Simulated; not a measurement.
# Te8Mo3, LDA: a self-consistent calculation at fixed positions

Program: an electronic-structure code (development build), plane waves with its own PAW datasets. The cell is a crystal's, with a point defect. It was generated, and needn't be a real material.

## Input

Lengths are in Å, energies in eV and positions fractional. Keys for the starting density, mixing and convergence are left out.

```yaml
crystal:
  lattice:
    - [6.470205, 0.057362, -0.018281]
    - [0.031436, 3.537642, 0.019834]
    - [-1.007694, 0.070481, 14.027302]
  atoms:
    - { symbol: Te, position: [0.568663, 0.801623, 0.360012] }
    - { symbol: Te, position: [0.415912, 0.215531, 0.640737] }
    - { symbol: Te, position: [0.609944, 0.22745, 0.111645] }
    - { symbol: Te, position: [0.430991, 0.772892, 0.894188] }
    - { symbol: Te, position: [0.097145, 0.759769, 0.160965] }
    - { symbol: Te, position: [0.912355, 0.260836, 0.838544] }
    - { symbol: Mo, position: [0.358005, 0.77644, 0.499773] }
    - { symbol: Te, position: [0.077756, 0.212352, 0.403988] }
    - { symbol: Te, position: [0.958174, 0.764523, 0.589055] }
    - { symbol: Mo, position: [0.178684, 0.227145, 0.000676] }
    - { symbol: Mo, position: [0.802824, 0.759326, 0.98893] }
kpoints:
  mp_grid: { grid: [3, 5, 2], shift: [0.5, 0.0, 0.5] }
magnetization:
  spin_polarized: false
scf:
  occupations: { method: fermi_dirac }
  lower_state_search: "off"
hamiltonian:
  pseudopotentials: { kind: paw }
  xc: lda
basis:
  ecutwfc: 420
```

## Result

- Free energy: -69144.9692 eV per cell, -6285.9063 eV per atom (its zero depends on the PAW datasets)
- Energy extrapolated to zero smearing: -69144.8479 eV per cell
- Valence electrons: 170
- k-points at the start of the run: 15
- Spin: not polarised

Electrons near each atom are the smooth valence density's integral over a sphere (radii in Å: Te 1.40, Mo 1.40). The spheres may overlap, only waves up to 11 Å⁻¹ are summed, and the values aren't ionic charges.

| Atom | Electrons |
|---|---|
| Te 1 | 14.10 |
| Te 2 | 14.14 |
| Te 3 | 14.07 |
| Te 4 | 14.14 |
| Te 5 | 14.02 |
| Te 6 | 14.08 |
| Mo 7 | 12.75 |
| Te 8 | 14.05 |
| Te 9 | 13.94 |
| Mo 10 | 12.40 |
| Mo 11 | 12.53 |

Long-wave Fourier components of the smooth valence density, as its integral over the cell times exp(-iG·r), in electrons:

| h k l | d, Å | Re | Im |
|---|---|---|---|
| 0 0 1 | 14.024 | 8.38 | -0.07 |
| 0 0 2 | 7.012 | 36.1 | 1.91 |
| 1 0 0 | 6.451 | 2.52 | -10.7 |
| 1 0 -1 | 6.034 | 5.12 | 14.0 |
| 1 0 1 | 5.702 | 4.75 | 14.7 |
| 1 0 -2 | 4.935 | 5.18 | -6.24 |
| 0 0 3 | 4.675 | 0.36 | 2.68 |
| 1 0 2 | 4.580 | -2.36 | -9.81 |
| 1 0 -3 | 3.927 | -15.2 | 4.47 |
| 1 0 3 | 3.658 | -6.72 | 4.74 |
| 0 1 0 | 3.537 | 15.5 | 8.85 |
| 0 0 4 | 3.506 | -40.1 | 2.64 |
| 0 1 1 | 3.439 | 4.46 | -11.4 |
| 0 1 -1 | 3.421 | -12.0 | -5.68 |

This state isn't known to be the ground state.
